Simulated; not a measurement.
# Sc2Sr2Bi4, PBE: a self-consistent calculation at fixed positions

Program: an electronic-structure code (development build), plane waves with its own PAW datasets. The cell is a known structure type with other elements put in, then strained and with its atoms displaced. It was generated, and needn't be a real material.

## Input

Lengths are in Å, energies in eV and positions fractional. Keys for the starting density, mixing and convergence are left out.

```yaml
crystal:
  lattice:
    - [0.052556, 4.676283, -0.024556]
    - [4.760543, 0.052556, -0.024436]
    - [2.468253, 2.426425, -11.844648]
  atoms:
    - { symbol: Sc, position: [0.74307, 0.260797, 0.496109] }
    - { symbol: Sc, position: [0.24469, 0.758805, 0.49704] }
    - { symbol: Sr, position: [0.124075, 0.108915, 0.765482] }
    - { symbol: Sr, position: [0.902889, 0.917309, 0.220993] }
    - { symbol: Bi, position: [0.323814, 0.323074, 0.342801] }
    - { symbol: Bi, position: [0.685901, 0.690056, 0.650513] }
    - { symbol: Bi, position: [0.506425, 0.989651, 0.993396] }
    - { symbol: Bi, position: [0.002638, 0.497798, 0.996096] }
kpoints:
  mp_grid: { grid: [4, 4, 2], shift: [0.5, 0.5, 0.5] }
magnetization:
  spin_polarized: false
scf:
  occupations: { method: fermi_dirac }
  lower_state_search: "off"
hamiltonian:
  pseudopotentials: { kind: paw }
  xc: pbe
basis:
  ecutwfc: 420
```

## Result

- Free energy: -60951.2292 eV per cell, -7618.9037 eV per atom (its zero depends on the PAW datasets)
- Energy extrapolated to zero smearing: -60951.1165 eV per cell
- Valence electrons: 102
- k-points at the start of the run: 16
- Spin: not polarised

Electrons near each atom are the smooth valence density's integral over a sphere (radii in Å: Sc 1.40, Sr 1.40, Bi 1.40). The spheres may overlap, only waves up to 11 Å⁻¹ are summed, and the values aren't ionic charges.

| Atom | Electrons |
|---|---|
| Sc 1 | 9.51 |
| Sc 2 | 9.52 |
| Sr 3 | 8.00 |
| Sr 4 | 8.00 |
| Bi 5 | 13.04 |
| Bi 6 | 13.05 |
| Bi 7 | 12.83 |
| Bi 8 | 12.82 |

Long-wave Fourier components of the smooth valence density, as its integral over the cell times exp(-iG·r), in electrons:

| h k l | d, Å | Re | Im |
|---|---|---|---|
| 0 0 1 | 11.819 | -6.03 | 0.26 |
| 0 0 2 | 5.910 | 19.6 | 0.80 |
| 0 1 1 | 4.675 | -2.64 | 0.63 |
| 0 1 0 | 4.657 | 1.88 | 0.03 |
| 1 0 1 | 4.595 | -1.30 | -0.23 |
| 1 0 0 | 4.577 | 0.82 | -0.33 |
| 0 1 2 | 4.092 | 12.8 | 0.87 |
| 0 1 -1 | 4.056 | 15.0 | -0.25 |
| 1 0 2 | 4.039 | 13.5 | 0.12 |
| 1 0 -1 | 4.003 | 13.8 | 0.20 |
| 0 0 3 | 3.940 | 19.3 | 1.59 |
| 1 1 1 | 3.373 | -3.53 | -2.96 |
| 0 1 3 | 3.371 | -20.0 | 0.25 |
| 1 0 3 | 3.342 | -20.1 | -0.96 |

This state isn't known to be the ground state.
